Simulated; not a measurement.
# H7, r2SCAN: a self-consistent calculation at fixed positions

Program: an electronic-structure code (development build), plane waves with its own PAW datasets. The cell is a crystal's, with a point defect. It was generated, and needn't be a real material.

## Input

Lengths are in Å, energies in eV and positions fractional. Keys for the starting density, mixing and convergence are left out.

```yaml
crystal:
  lattice:
    - [0.925552, 1.696569, -3.247256]
    - [-2.121717, 3.452188, -0.052393]
    - [1.078169, 1.687494, 3.289865]
  atoms:
    - { symbol: H, position: [0.017539, 0.214657, 0.266633] }
    - { symbol: H, position: [0.524694, 0.139389, 0.864605] }
    - { symbol: H, position: [0.486652, 0.699819, 0.767778] }
    - { symbol: H, position: [0.396512, 0.349647, 0.198546] }
    - { symbol: H, position: [0.501084, 0.804867, 0.277933] }
    - { symbol: H, position: [0.851067, 0.387452, 0.703982] }
    - { symbol: H, position: [0.865386, 0.934112, 0.654797] }
kpoints:
  mp_grid: { grid: [6, 5, 6], shift: [0.5, 0.0, 0.0] }
magnetization:
  spin_polarized: false
scf:
  occupations: { method: fermi_dirac, width: 0.011 }
  lower_state_search: "off"
hamiltonian:
  pseudopotentials: { kind: paw }
  xc: r2scan
basis:
  ecutwfc: 500
```

## Result

- Free energy: -99.9989 eV per cell, -14.2856 eV per atom (its zero depends on the PAW datasets)
- Energy extrapolated to zero smearing: -99.9986 eV per cell
- Valence electrons: 7
- k-points at the start of the run: 90
- Spin: not polarised

Electrons near each atom are the smooth valence density's integral over a sphere (radii in Å: H 0.66). The spheres may overlap, only waves up to 11 Å⁻¹ are summed, and the values aren't ionic charges.

| Atom | Electrons |
|---|---|
| H 1 | 0.43 |
| H 2 | 0.43 |
| H 3 | 0.41 |
| H 4 | 0.43 |
| H 5 | 0.43 |
| H 6 | 0.41 |
| H 7 | 0.43 |

Long-wave Fourier components of the smooth valence density, as its integral over the cell times exp(-iG·r), in electrons:

| h k l | d, Å | Re | Im |
|---|---|---|---|
| 0 1 0 | 3.582 | 0.34 | -0.61 |
| 1 0 -1 | 3.266 | 0.40 | -0.53 |
| 0 0 1 | 3.119 | -0.04 | 0.31 |
| 1 1 0 | 3.030 | -0.04 | -0.57 |
| 0 1 1 | 3.026 | -0.63 | -0.32 |
| 1 0 0 | 3.022 | -0.88 | 0.55 |
| 1 1 -1 | 2.464 | 0.04 | 0.07 |
| 1 -1 -1 | 2.365 | -0.63 | 0.24 |
| 0 1 -1 | 1.991 | 0.24 | -0.40 |
| 1 1 1 | 1.966 | -0.30 | 0.45 |
| 1 2 0 | 1.945 | 0.30 | 0.53 |
| 1 -1 0 | 1.939 | 0.14 | 0.62 |
| 0 2 1 | 1.919 | 0.08 | 0.26 |
| 1 0 -2 | 1.878 | 0.06 | 0.44 |

This state isn't known to be the ground state.
